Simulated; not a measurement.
# HgEr, PBE: a self-consistent calculation at fixed positions

Program: an electronic-structure code (development build), plane waves with its own PAW datasets. The cell is a known structure type with other elements put in, then strained and with its atoms displaced. It was generated, and needn't be a real material.

## Input

Lengths are in Å, energies in eV and positions fractional. Keys for the starting density, mixing and convergence are left out.

```yaml
crystal:
  lattice:
    - [3.762128, -0.14665, -0.041379]
    - [-0.14665, 3.951072, -0.046555]
    - [-0.041379, -0.046555, 3.74954]
  atoms:
    - { symbol: Hg, position: [0.006174, 0.935417, 0.980992] }
    - { symbol: Er, position: [0.53808, 0.492172, 0.528303] }
kpoints:
  mp_grid: { grid: [5, 5, 5], shift: [0.5, 0.0, 0.5] }
magnetization:
  spin_polarized: false
scf:
  occupations: { method: fermi_dirac }
  lower_state_search: "off"
hamiltonian:
  pseudopotentials: { kind: paw }
  xc: pbe
basis:
  ecutwfc: 420
```

## Result

- Free energy: -25900.5768 eV per cell, -12950.2884 eV per atom (its zero depends on the PAW datasets)
- Energy extrapolated to zero smearing: -25900.2950 eV per cell
- Valence electrons: 42
- k-points at the start of the run: 63
- Spin: not polarised

Electrons near each atom are the smooth valence density's integral over a sphere (radii in Å: Hg 1.40, Er 1.40). The spheres may overlap, only waves up to 11 Å⁻¹ are summed, and the values aren't ionic charges.

| Atom | Electrons |
|---|---|
| Hg 1 | 18.64 |
| Er 2 | 19.96 |

Long-wave Fourier components of the smooth valence density, as the integral over the cell of the density times exp(-iG·r), in electrons:

| h k l | d, Å | Re | Im |
|---|---|---|---|
| 0 1 0 | 3.941 | -2.98 | 5.15 |
| 1 0 0 | 3.753 | -1.33 | 3.35 |
| 0 0 1 | 3.748 | -1.64 | 4.68 |
| 1 -1 0 | 2.828 | 24.1 | -9.08 |
| 0 1 -1 | 2.751 | 24.4 | 6.35 |
| 1 0 -1 | 2.684 | 24.6 | -2.60 |
| 0 1 1 | 2.682 | 23.1 | 3.91 |
| 1 0 1 | 2.622 | 23.1 | -4.47 |
| 1 1 0 | 2.620 | 23.2 | 1.44 |
| 1 -1 1 | 2.258 | -1.83 | 2.38 |
| 1 -1 -1 | 2.257 | -3.97 | -3.61 |
| 1 1 -1 | 2.182 | -2.91 | 2.29 |
| 1 1 1 | 2.115 | -2.91 | 7.88 |
| 0 2 0 | 1.971 | 15.3 | 6.48 |

This state isn't known to be the ground state. Spin polarisation was switched off, and a magnetic state may lie much lower.
